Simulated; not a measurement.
# Bi2Br4Cu2S2, PBE: a self-consistent calculation at fixed positions

Program: an electronic-structure code (development build), plane waves with its own PAW datasets. The cell is a known structure type with other elements put in, then strained and with its atoms displaced. It was generated, and needn't be a real material.

## Input

Lengths are in Å, energies in eV and positions fractional. Keys for the starting density, mixing and convergence are left out.

```yaml
crystal:
  lattice:
    - [4.116663, -0.024004, 0.055233]
    - [2.096996, -6.675888, 0.088563]
    - [-0.119637, 0.081958, -8.938137]
  atoms:
    - { symbol: Bi, position: [0.265646, 0.402944, 0.753401] }
    - { symbol: Bi, position: [0.716124, 0.579322, 0.249873] }
    - { symbol: Br, position: [0.350155, 0.291757, 0.449774] }
    - { symbol: Br, position: [0.678446, 0.693872, 0.943461] }
    - { symbol: Br, position: [0.671298, 0.713323, 0.557505] }
    - { symbol: Br, position: [0.404506, 0.29099, 0.067787] }
    - { symbol: Cu, position: [0.012232, 0.99103, 0.501623] }
    - { symbol: Cu, position: [0.987578, 0.994953, 0.003926] }
    - { symbol: S, position: [0.881061, 0.171648, 0.769286] }
    - { symbol: S, position: [0.043525, 0.851331, 0.255954] }
kpoints:
  mp_grid: { grid: [5, 3, 2], shift: [0.5, 0.5, 0.5] }
magnetization:
  spin_polarized: false
scf:
  occupations: { method: fermi_dirac }
  lower_state_search: "off"
hamiltonian:
  pseudopotentials: { kind: paw }
  xc: pbe
basis:
  ecutwfc: 420
```

## Result

- Free energy: -50983.8056 eV per cell, -5098.3806 eV per atom (its zero depends on the PAW datasets)
- Energy extrapolated to zero smearing: -50983.8005 eV per cell
- Valence electrons: 108
- k-points at the start of the run: 15
- Spin: not polarised

Electrons near each atom are the smooth valence density's integral over a sphere (radii in Å: Bi 1.40, Br 1.40, Cu 1.40, S 1.32). The spheres may overlap, only waves up to 11 Å⁻¹ are summed, and the values aren't ionic charges.

| Atom | Electrons |
|---|---|
| Bi 1 | 12.68 |
| Bi 2 | 12.60 |
| Br 3 | 6.06 |
| Br 4 | 6.07 |
| Br 5 | 6.06 |
| Br 6 | 6.09 |
| Cu 7 | 18.19 |
| Cu 8 | 18.22 |
| S 9 | 5.36 |
| S 10 | 5.30 |

Long-wave Fourier components of the smooth valence density, as its integral over the cell times exp(-iG·r), in electrons:

| h k l | d, Å | Re | Im |
|---|---|---|---|
| 0 0 1 | 8.935 | 0.51 | -0.46 |
| 0 1 0 | 6.663 | 13.1 | -0.12 |
| 0 1 -1 | 5.388 | -13.4 | -0.94 |
| 0 1 1 | 5.295 | 12.2 | -1.43 |
| 0 0 2 | 4.467 | 17.7 | -0.22 |
| 1 1 0 | 3.945 | 20.9 | 3.07 |
| 1 0 0 | 3.920 | 25.7 | 3.07 |
| 0 1 -2 | 3.742 | 40.5 | 3.57 |
| 0 1 2 | 3.680 | 40.9 | 1.54 |
| 1 1 -1 | 3.651 | 10.9 | 4.53 |
| 1 0 -1 | 3.616 | -11.3 | 2.78 |
| 1 1 1 | 3.568 | -8.05 | -0.02 |
| 1 0 1 | 3.563 | 10.3 | 4.36 |
| 0 2 0 | 3.331 | 23.8 | 3.60 |

This state isn't known to be the ground state.
